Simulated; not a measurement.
# F6CdSn, Hartree-Fock: a self-consistent calculation at fixed positions

Program: an electronic-structure code (development build), plane waves with its own PAW datasets. The cell is strained, with displaced atoms. It was generated, and needn't be a real material.

## Input

Lengths are in Å, energies in eV and positions fractional. Keys for the starting density, mixing and convergence are left out.

```yaml
crystal:
  lattice:
    - [5.236976, -0.06858, 0.015778]
    - [-2.67788, 4.613568, -0.014851]
    - [0.053767, -3.060069, 4.587832]
  atoms:
    - { symbol: F, position: [0.428042, 0.231891, 0.249073] }
    - { symbol: F, position: [0.012129, 0.459156, 0.250635] }
    - { symbol: F, position: [0.836661, 0.810129, 0.235582] }
    - { symbol: F, position: [0.590894, 0.770296, 0.735763] }
    - { symbol: F, position: [0.97059, 0.572028, 0.755323] }
    - { symbol: F, position: [0.148147, 0.132074, 0.7063] }
    - { symbol: Cd, position: [0.473506, 0.955889, 0.468213] }
    - { symbol: Sn, position: [0.997445, 0.992736, 0.01396] }
kpoints:
  mp_grid: { grid: [3, 3, 2], shift: [0, 0, 0] }
magnetization:
  spin_polarized: false
scf:
  occupations: { method: fermi_dirac }
hamiltonian:
  pseudopotentials: { kind: paw }
  xc: hf
basis:
  ecutwfc: 420
```

## Result

The hybrid ran on the mesh above. Its free energy and density were then corrected to a 4×5×4 mesh, by adding the change that a PBE run showed between the two meshes.

- Free energy: -18962.0914 eV per cell, -2370.2614 eV per atom (its zero depends on the PAW datasets)
- Valence electrons: 76
- k-points at the start of the run: 10
- Spin: not polarised

Electrons near each atom are the smooth valence density's integral over a sphere (radii in Å: F 0.96, Cd 1.40, Sn 1.40). The spheres may overlap, only waves up to 11 Å⁻¹ are summed, and the values aren't ionic charges.

| Atom | Electrons |
|---|---|
| F 1 | 6.84 |
| F 2 | 6.82 |
| F 3 | 6.89 |
| F 4 | 6.84 |
| F 5 | 6.87 |
| F 6 | 6.81 |
| Cd 7 | 18.23 |
| Sn 8 | 12.64 |

Long-wave Fourier components of the smooth valence density, as its integral over the cell times exp(-iG·r), in electrons:

| h k l | d, Å | Re | Im |
|---|---|---|---|
| 0 0 1 | 4.583 | -7.28 | -4.23 |
| 1 -1 0 | 4.351 | 0.48 | -2.23 |
| 0 1 -1 | 4.348 | -0.59 | -0.95 |
| 1 0 0 | 4.277 | 2.91 | -0.83 |
| 1 -1 1 | 3.833 | 16.7 | 1.04 |
| 0 1 0 | 3.805 | 20.2 | 6.88 |
| 1 0 -1 | 3.756 | 21.7 | 1.34 |
| 0 1 -2 | 2.753 | 23.9 | 0.43 |
| 1 -1 -1 | 2.744 | 23.5 | -5.11 |
| 1 0 1 | 2.735 | 21.2 | 5.92 |
| 1 -2 1 | 2.667 | 4.86 | -4.06 |
| 2 -1 0 | 2.618 | 9.13 | -0.74 |
| 1 1 -1 | 2.607 | 4.15 | 4.46 |
| 1 -1 2 | 2.367 | -8.04 | -5.91 |

This state isn't known to be the ground state.
